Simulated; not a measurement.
# Ag4Zn4, PBE: a self-consistent calculation at fixed positions

Program: an electronic-structure code (development build), plane waves with its own PAW datasets. The cell is disordered. It was generated, and needn't be a real material.

## Input

Lengths are in Å, energies in eV and positions fractional. Keys for the starting density, mixing and convergence are left out.

```yaml
crystal:
  lattice:
    - [6.033966, -0.296854, 1.048086]
    - [-0.377663, 4.348943, 0.499059]
    - [0.747833, -0.717409, 5.122731]
  atoms:
    - { symbol: Ag, position: [0.691946, 0.65705, 0.677971] }
    - { symbol: Ag, position: [0.020003, 0.349103, 0.357121] }
    - { symbol: Ag, position: [0.565831, 0.122953, 0.476152] }
    - { symbol: Ag, position: [0.622718, 0.158405, 0.966355] }
    - { symbol: Zn, position: [0.736674, 0.671064, 0.170613] }
    - { symbol: Zn, position: [0.247106, 0.88337, 0.284328] }
    - { symbol: Zn, position: [0.214785, 0.185863, 0.877977] }
    - { symbol: Zn, position: [0.088992, 0.662335, 0.783867] }
kpoints:
  mp_grid: { grid: [3, 4, 4], shift: [0.0, 0.0, 0.5] }
magnetization:
  spin_polarized: false
scf:
  occupations: { method: fermi_dirac }
  lower_state_search: "off"
hamiltonian:
  pseudopotentials: { kind: paw }
  xc: pbe
basis:
  ecutwfc: 420
```

## Result

- Free energy: -43636.2359 eV per cell, -5454.5295 eV per atom (its zero depends on the PAW datasets)
- Energy extrapolated to zero smearing: -43636.1893 eV per cell
- Valence electrons: 124
- k-points at the start of the run: 24
- Spin: not polarised

Electrons near each atom are the smooth valence density's integral over a sphere (radii in Å: Ag 1.40, Zn 1.40). The spheres may overlap, only waves up to 11 Å⁻¹ are summed, and the values aren't ionic charges.

| Atom | Electrons |
|---|---|
| Ag 1 | 18.34 |
| Ag 2 | 18.23 |
| Ag 3 | 18.38 |
| Ag 4 | 18.33 |
| Zn 5 | 11.42 |
| Zn 6 | 11.36 |
| Zn 7 | 11.43 |
| Zn 8 | 11.38 |

Long-wave Fourier components of the smooth valence density, as its integral over the cell times exp(-iG·r), in electrons:

| h k l | d, Å | Re | Im |
|---|---|---|---|
| 1 0 0 | 5.786 | -6.08 | 15.9 |
| 0 0 1 | 4.960 | -4.98 | 0.98 |
| 1 0 1 | 4.532 | -6.16 | -8.95 |
| 0 1 0 | 4.366 | 3.28 | -8.72 |
| 1 -1 0 | 3.679 | -16.9 | -15.3 |
| 1 1 0 | 3.318 | -28.0 | -2.77 |
| 1 0 -1 | 3.291 | 3.26 | 4.02 |
| 1 -1 1 | 3.287 | 14.7 | 6.16 |
| 0 1 -1 | 3.279 | 10.6 | 3.58 |
| 0 1 1 | 3.275 | -2.90 | -6.93 |
| 1 1 1 | 3.018 | -7.58 | 5.40 |
| 2 0 1 | 2.930 | -3.65 | -7.55 |
| 2 0 0 | 2.893 | -8.82 | -45.1 |
| 1 -1 -1 | 2.707 | 0.84 | -16.7 |

This state isn't known to be the ground state.
